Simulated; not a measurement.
# F6CrHg, r2SCAN: a self-consistent calculation at fixed positions

Program: an electronic-structure code (development build), plane waves with its own PAW datasets. The cell is strained, with displaced atoms. It was generated, and needn't be a real material.

## Input

Lengths are in Å, energies in eV and positions fractional. Keys for the starting density, mixing and convergence are left out.

```yaml
crystal:
  lattice:
    - [5.140439, -0.054463, 0.018767]
    - [-2.617386, 4.457237, 0.026198]
    - [0.048846, -2.915236, 4.777578]
  atoms:
    - { symbol: F, position: [0.281349, 0.877571, 0.81527] }
    - { symbol: F, position: [0.935472, 0.151808, 0.78632] }
    - { symbol: F, position: [0.59134, 0.565788, 0.798865] }
    - { symbol: F, position: [0.787331, 0.200246, 0.198488] }
    - { symbol: F, position: [0.144489, 0.894682, 0.242961] }
    - { symbol: F, position: [0.396614, 0.4745, 0.228386] }
    - { symbol: Cr, position: [0.001647, 0.027599, 0.006357] }
    - { symbol: Hg, position: [0.517694, 0.022966, 0.505765] }
kpoints:
  mp_grid: { grid: [4, 5, 4], shift: [0.5, 0.5, 0.5] }
magnetization:
  spin_polarized: true
scf:
  occupations: { method: fermi_dirac }
hamiltonian:
  pseudopotentials: { kind: paw }
  xc: r2scan
basis:
  ecutwfc: 500
```

## Result

- Free energy: -22068.8172 eV per cell, -2758.6022 eV per atom (its zero depends on the PAW datasets)
- Energy extrapolated to zero smearing: -22068.7916 eV per cell
- Valence electrons: 76
- k-points at the start of the run: 40
- Spin: collinear
- Total spin moment of the cell: about 2.0 μB

Electrons near each atom are the smooth valence density's integral over a sphere (radii in Å: F 0.96, Cr 1.40, Hg 1.40). The spheres may overlap, only waves up to 11 Å⁻¹ are summed, and the values aren't ionic charges. The spin moments are the program's own, from other spheres that don't overlap.

| Atom | Electrons | Spin moment, μB |
|---|---|---|
| F 1 | 6.67 | -0.03 |
| F 2 | 6.75 | 0.00 |
| F 3 | 6.67 | -0.02 |
| F 4 | 6.71 | -0.01 |
| F 5 | 6.73 | -0.02 |
| F 6 | 6.70 | -0.01 |
| Cr 7 | 14.35 | 1.66 |
| Hg 8 | 18.39 | -0.03 |

Long-wave Fourier components of the smooth valence density, as its integral over the cell times exp(-iG·r), in electrons:

| h k l | d, Å | Re | Im |
|---|---|---|---|
| 0 0 1 | 4.801 | 4.31 | -0.47 |
| 1 -1 0 | 4.286 | -2.20 | 2.68 |
| 1 0 0 | 4.229 | -4.94 | -1.39 |
| 0 1 -1 | 4.214 | 0.54 | -1.83 |
| 1 -1 1 | 3.806 | 22.0 | 3.96 |
| 0 1 0 | 3.800 | 27.3 | -5.09 |
| 1 0 -1 | 3.734 | 26.5 | 0.38 |
| 1 -1 -1 | 2.810 | 21.2 | 1.57 |
| 1 0 1 | 2.808 | 17.2 | -2.61 |
| 0 1 -2 | 2.772 | 23.4 | -1.88 |
| 1 -2 1 | 2.584 | 0.78 | 2.29 |
| 2 -1 0 | 2.570 | 2.83 | 2.09 |
| 1 1 -1 | 2.537 | 10.6 | -2.80 |
| 0 1 1 | 2.433 | -5.07 | 0.99 |

This state isn't known to be the ground state.
